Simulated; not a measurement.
# Au2Tl2Br8, a composed functional: a self-consistent calculation at fixed positions

Program: an electronic-structure code (development build), plane waves with its own PAW datasets. The cell is a known structure type with other elements put in, then strained and with its atoms displaced. It was generated, and needn't be a real material.

## Input

Lengths are in Å, energies in eV and positions fractional. Keys for the starting density, mixing and convergence are left out.

```yaml
crystal:
  lattice:
    - [-0.128364, 5.923394, 0.09902]
    - [6.233925, -3.097201, -0.156388]
    - [2.199047, -0.205602, -10.017974]
  atoms:
    - { symbol: Au, position: [0.018295, 0.510035, 0.508978] }
    - { symbol: Au, position: [0.501251, 0.503247, 0.995199] }
    - { symbol: Tl, position: [0.197231, 0.997351, 0.754834] }
    - { symbol: Tl, position: [0.750754, 0.006469, 0.242694] }
    - { symbol: Br, position: [0.775737, 0.128104, 0.565096] }
    - { symbol: Br, position: [0.707862, 0.889492, 0.929023] }
    - { symbol: Br, position: [0.187424, 0.877558, 0.426252] }
    - { symbol: Br, position: [0.326277, 0.128875, 0.060784] }
    - { symbol: Br, position: [0.725717, 0.552769, 0.641202] }
    - { symbol: Br, position: [0.185377, 0.47144, 0.857845] }
    - { symbol: Br, position: [0.280307, 0.459398, 0.345193] }
    - { symbol: Br, position: [0.801713, 0.525395, 0.148594] }
kpoints:
  mp_grid: { grid: [4, 3, 2], shift: [0.5, 0.5, 0.5] }
magnetization:
  spin_polarized: false
scf:
  occupations: { method: methfessel_paxton, width: 0.0253 }
  lower_state_search: "off"
hamiltonian:
  pseudopotentials: { kind: paw }
  xc: { exchange: r2scan, correlation: pbe }
basis:
  ecutwfc: 500
```

## Result

- Free energy: -71580.8335 eV per cell, -5965.0695 eV per atom (its zero depends on the PAW datasets)
- Energy extrapolated to zero smearing: -71580.8335 eV per cell
- Valence electrons: 120
- k-points at the start of the run: 12
- Spin: not polarised

Electrons near each atom are the smooth valence density's integral over a sphere (radii in Å: Au 1.40, Tl 1.40, Br 1.40). The spheres may overlap, only waves up to 11 Å⁻¹ are summed, and the values aren't ionic charges.

| Atom | Electrons |
|---|---|
| Au 1 | 18.15 |
| Au 2 | 18.38 |
| Tl 3 | 11.12 |
| Tl 4 | 11.11 |
| Br 5 | 6.26 |
| Br 6 | 6.25 |
| Br 7 | 6.34 |
| Br 8 | 6.32 |
| Br 9 | 6.14 |
| Br 10 | 6.31 |
| Br 11 | 6.08 |
| Br 12 | 6.26 |

Long-wave Fourier components of the smooth valence density, as its integral over the cell times exp(-iG·r), in electrons:

| h k l | d, Å | Re | Im |
|---|---|---|---|
| 0 0 1 | 9.975 | 1.20 | 1.12 |
| 0 1 0 | 6.000 | -17.2 | 0.79 |
| 0 1 1 | 5.761 | -0.74 | -2.12 |
| 1 -1 0 | 5.383 | 4.32 | 0.66 |
| 1 0 0 | 5.234 | 4.30 | -0.17 |
| 1 -1 -1 | 5.023 | 23.9 | -2.60 |
| 0 0 2 | 4.987 | 19.1 | -0.45 |
| 1 0 1 | 4.779 | -22.0 | 5.18 |
| 0 1 -1 | 4.687 | 1.91 | -0.64 |
| 1 0 -1 | 4.503 | -42.7 | -2.14 |
| 1 -1 1 | 4.495 | 44.3 | 2.72 |
| 0 1 2 | 4.361 | -39.9 | 1.96 |
| 1 -1 -2 | 3.926 | 10.4 | -3.47 |
| 1 0 2 | 3.749 | 12.3 | -2.05 |

This state isn't known to be the ground state.
